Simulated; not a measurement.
# La3Pd3Ge, PBE: a self-consistent calculation at fixed positions

Program: an electronic-structure code (development build), plane waves with its own PAW datasets. The cell is a known structure type with other elements put in, at an estimated volume. It was generated, and needn't be a real material.

## Input

Lengths are in Å, energies in eV and positions fractional. Keys for the starting density, mixing and convergence are left out.

```yaml
crystal:
  lattice:
    - [5.601383, 0.0, 0.0]
    - [0.0, 5.601383, 0.0]
    - [0.0, 0.0, 5.601383]
  atoms:
    - { symbol: La, position: [0.5, 0.5, 0.0] }
    - { symbol: La, position: [0.0, 0.5, 0.5] }
    - { symbol: La, position: [0.5, 0.0, 0.5] }
    - { symbol: Pd, position: [0.5, 0.0, 0.0] }
    - { symbol: Pd, position: [0.0, 0.5, 0.0] }
    - { symbol: Pd, position: [0.0, 0.0, 0.5] }
    - { symbol: Ge, position: [0.5, 0.5, 0.5] }
kpoints:
  mp_grid: { grid: [3, 3, 3], shift: [0.0, 0.0, 0.0] }
magnetization:
  spin_polarized: false
scf:
  occupations: { method: gaussian, width: 0.0294 }
  lower_state_search: "off"
hamiltonian:
  pseudopotentials: { kind: paw }
  xc: pbe
basis:
  ecutwfc: 420
```

## Result

- Free energy: -43963.7320 eV per cell, -6280.5331 eV per atom (its zero depends on the PAW datasets)
- Energy extrapolated to zero smearing: -43963.7295 eV per cell
- Valence electrons: 101
- k-points at the start of the run: 4
- Spin: not polarised

Electrons near each atom are the smooth valence density's integral over a sphere (radii in Å: La 1.40, Pd 1.40, Ge 1.40). The spheres may overlap, only waves up to 11 Å⁻¹ are summed, and the values aren't ionic charges.

| Atom | Electrons |
|---|---|
| La 1 | 8.45 |
| La 2 | 8.45 |
| La 3 | 8.45 |
| Pd 4 | 17.32 |
| Pd 5 | 17.32 |
| Pd 6 | 17.32 |
| Ge 7 | 13.38 |

Long-wave Fourier components of the smooth valence density, as its integral over the cell times exp(-iG·r), in electrons:

| h k l | d, Å | Re | Im |
|---|---|---|---|
| 0 0 1 | 5.601 | -4.39 | 0.00 |
| 0 1 0 | 5.601 | -4.39 | 0.00 |
| 1 0 0 | 5.601 | -4.39 | 0.00 |
| 0 1 1 | 3.961 | -8.50 | 0.00 |
| 0 1 -1 | 3.961 | -8.50 | 0.00 |
| 1 0 1 | 3.961 | -8.50 | 0.00 |
| 1 0 -1 | 3.961 | -8.50 | 0.00 |
| 1 1 0 | 3.961 | -8.50 | 0.00 |
| 1 -1 0 | 3.961 | -8.50 | 0.00 |
| 1 1 1 | 3.234 | -33.5 | 0.00 |
| 1 1 -1 | 3.234 | -33.5 | 0.00 |
| 1 -1 1 | 3.234 | -33.5 | 0.00 |
| 1 -1 -1 | 3.234 | -33.5 | 0.00 |
| 0 0 2 | 2.801 | 53.1 | 0.00 |

This state isn't known to be the ground state.
